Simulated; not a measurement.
# Ba2Sb2F8, r2SCAN with spin-orbit coupling: a self-consistent calculation at fixed positions

Program: an electronic-structure code (development build), plane waves with its own PAW datasets. The cell is a known structure type with other elements put in, at an estimated volume. It was generated, and needn't be a real material.

## Input

Lengths are in Å, energies in eV and positions fractional. Keys for the starting density, mixing and convergence are left out.

```yaml
crystal:
  lattice:
    - [4.432158, 0.0, 0.0]
    - [2.216079, -7.931152, 0.0]
    - [0.0, 0.0, -6.304264]
  atoms:
    - { symbol: Ba, position: [0.84416, 0.31168, 0.5459] }
    - { symbol: Ba, position: [0.15584, 0.68832, 0.0459] }
    - { symbol: Sb, position: [0.4159, 0.1682, 0.0] }
    - { symbol: Sb, position: [0.5841, 0.8318, 0.5] }
    - { symbol: F, position: [0.3366, 0.3268, 0.279] }
    - { symbol: F, position: [0.6634, 0.6732, 0.779] }
    - { symbol: F, position: [0.3009, 0.3982, 0.804] }
    - { symbol: F, position: [0.6991, 0.6018, 0.304] }
    - { symbol: F, position: [0.4632, 0.0736, 0.6625] }
    - { symbol: F, position: [0.5368, 0.9264, 0.1625] }
    - { symbol: F, position: [0.9216, 0.1568, 0.981] }
    - { symbol: F, position: [0.0784, 0.8432, 0.481] }
kpoints:
  mp_grid: { grid: [4, 3, 3], shift: [0.5, 0.0, 0.0] }
magnetization:
  noncollinear: true
  spin_orbit: true
scf:
  occupations: { method: fermi_dirac }
hamiltonian:
  pseudopotentials: { kind: paw_fr }
  xc: r2scan
basis:
  ecutwfc: 500
```

## Result

- Free energy: -31364.4625 eV per cell, -2613.7052 eV per atom (its zero depends on the PAW datasets)
- Energy extrapolated to zero smearing: -31364.3722 eV per cell
- Valence electrons: 106
- k-points at the start of the run: 12
- Spin: spinor wavefunctions, with every site's spin moment under 0.01 μB

Electrons near each atom are the smooth valence density's integral over a sphere (radii in Å: Ba 1.40, Sb 1.40, F 0.96). The spheres may overlap, only waves up to 11 Å⁻¹ are summed, and the values aren't ionic charges.

| Atom | Electrons |
|---|---|
| Ba 1 | 7.29 |
| Ba 2 | 7.29 |
| Sb 3 | 13.05 |
| Sb 4 | 13.05 |
| F 5 | 6.73 |
| F 6 | 6.73 |
| F 7 | 6.74 |
| F 8 | 6.74 |
| F 9 | 6.75 |
| F 10 | 6.75 |
| F 11 | 6.73 |
| F 12 | 6.73 |

Long-wave Fourier components of the smooth valence density, as its integral over the cell times exp(-iG·r), in electrons:

| h k l | d, Å | Re | Im |
|---|---|---|---|
| 0 1 0 | 7.931 | 9.57 | 0.00 |
| 0 1 1 | 4.935 | 5.50 | -17.6 |
| 0 1 -1 | 4.935 | -5.50 | -17.6 |
| 1 0 0 | 4.269 | -24.4 | 0.00 |
| 1 1 0 | 4.269 | -24.4 | 0.00 |
| 0 2 0 | 3.966 | -19.1 | 0.00 |
| 1 0 1 | 3.535 | 0.20 | -11.9 |
| 1 0 -1 | 3.535 | -0.20 | -11.9 |
| 1 1 1 | 3.535 | -0.20 | 11.9 |
| 1 1 -1 | 3.535 | 0.20 | 11.9 |
| 1 2 0 | 3.397 | 5.49 | 0.00 |
| 1 -1 0 | 3.397 | 5.49 | 0.00 |
| 0 2 1 | 3.357 | 6.48 | -25.8 |
| 0 2 -1 | 3.357 | -6.48 | -25.8 |

This state isn't known to be the ground state.
